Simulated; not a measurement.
# Tm2Hg2, PBE: a self-consistent calculation at fixed positions

Program: an electronic-structure code (development build), plane waves with its own PAW datasets. The cell is disordered. It was generated, and needn't be a real material.

## Input

Lengths are in Å, energies in eV and positions fractional. Keys for the starting density, mixing and convergence are left out.

```yaml
crystal:
  lattice:
    - [4.95143, -0.928977, -0.148915]
    - [0.267822, 4.67911, -0.351672]
    - [-0.005274, 0.623694, 4.395597]
  atoms:
    - { symbol: Tm, position: [0.08062, 0.455047, 0.572501] }
    - { symbol: Tm, position: [0.568819, 0.969348, 0.51717] }
    - { symbol: Hg, position: [0.470154, 0.447989, 0.086457] }
    - { symbol: Hg, position: [0.907527, 0.807249, 0.044674] }
kpoints:
  mp_grid: { grid: [4, 4, 4], shift: [0.5, 0.5, 0.5] }
magnetization:
  spin_polarized: false
scf:
  occupations: { method: fermi_dirac }
  lower_state_search: "off"
hamiltonian:
  pseudopotentials: { kind: paw }
  xc: pbe
basis:
  ecutwfc: 420
```

## Result

- Free energy: -53450.1088 eV per cell, -13362.5272 eV per atom (its zero depends on the PAW datasets)
- Energy extrapolated to zero smearing: -53449.7423 eV per cell
- Valence electrons: 86
- k-points at the start of the run: 32
- Spin: not polarised

Electrons near each atom are the smooth valence density's integral over a sphere (radii in Å: Tm 1.40, Hg 1.40). The spheres may overlap, only waves up to 11 Å⁻¹ are summed, and the values aren't ionic charges.

| Atom | Electrons |
|---|---|
| Tm 1 | 20.94 |
| Tm 2 | 20.93 |
| Hg 3 | 18.74 |
| Hg 4 | 18.74 |

Long-wave Fourier components of the smooth valence density, as the integral over the cell of the density times exp(-iG·r), in electrons:

| h k l | d, Å | Re | Im |
|---|---|---|---|
| 1 0 0 | 4.994 | -3.09 | 4.72 |
| 0 1 0 | 4.655 | -9.26 | 8.32 |
| 0 0 1 | 4.425 | -6.66 | -2.35 |
| 1 -1 0 | 3.634 | -0.47 | 12.0 |
| 1 0 -1 | 3.395 | -2.10 | -3.31 |
| 0 1 1 | 3.306 | -5.30 | 9.38 |
| 1 0 1 | 3.235 | 4.93 | 13.5 |
| 1 1 0 | 3.215 | -23.3 | 27.0 |
| 0 1 -1 | 3.116 | -10.7 | 9.01 |
| 1 -1 -1 | 2.928 | 50.9 | -12.2 |
| 1 -1 1 | 2.702 | 31.4 | -40.0 |
| 1 1 1 | 2.613 | 36.4 | -3.46 |
| 1 1 -1 | 2.589 | 28.4 | 20.3 |
| 2 0 0 | 2.497 | 30.4 | -9.29 |

This state isn't known to be the ground state. Spin polarisation was switched off, and a magnetic state may lie much lower.
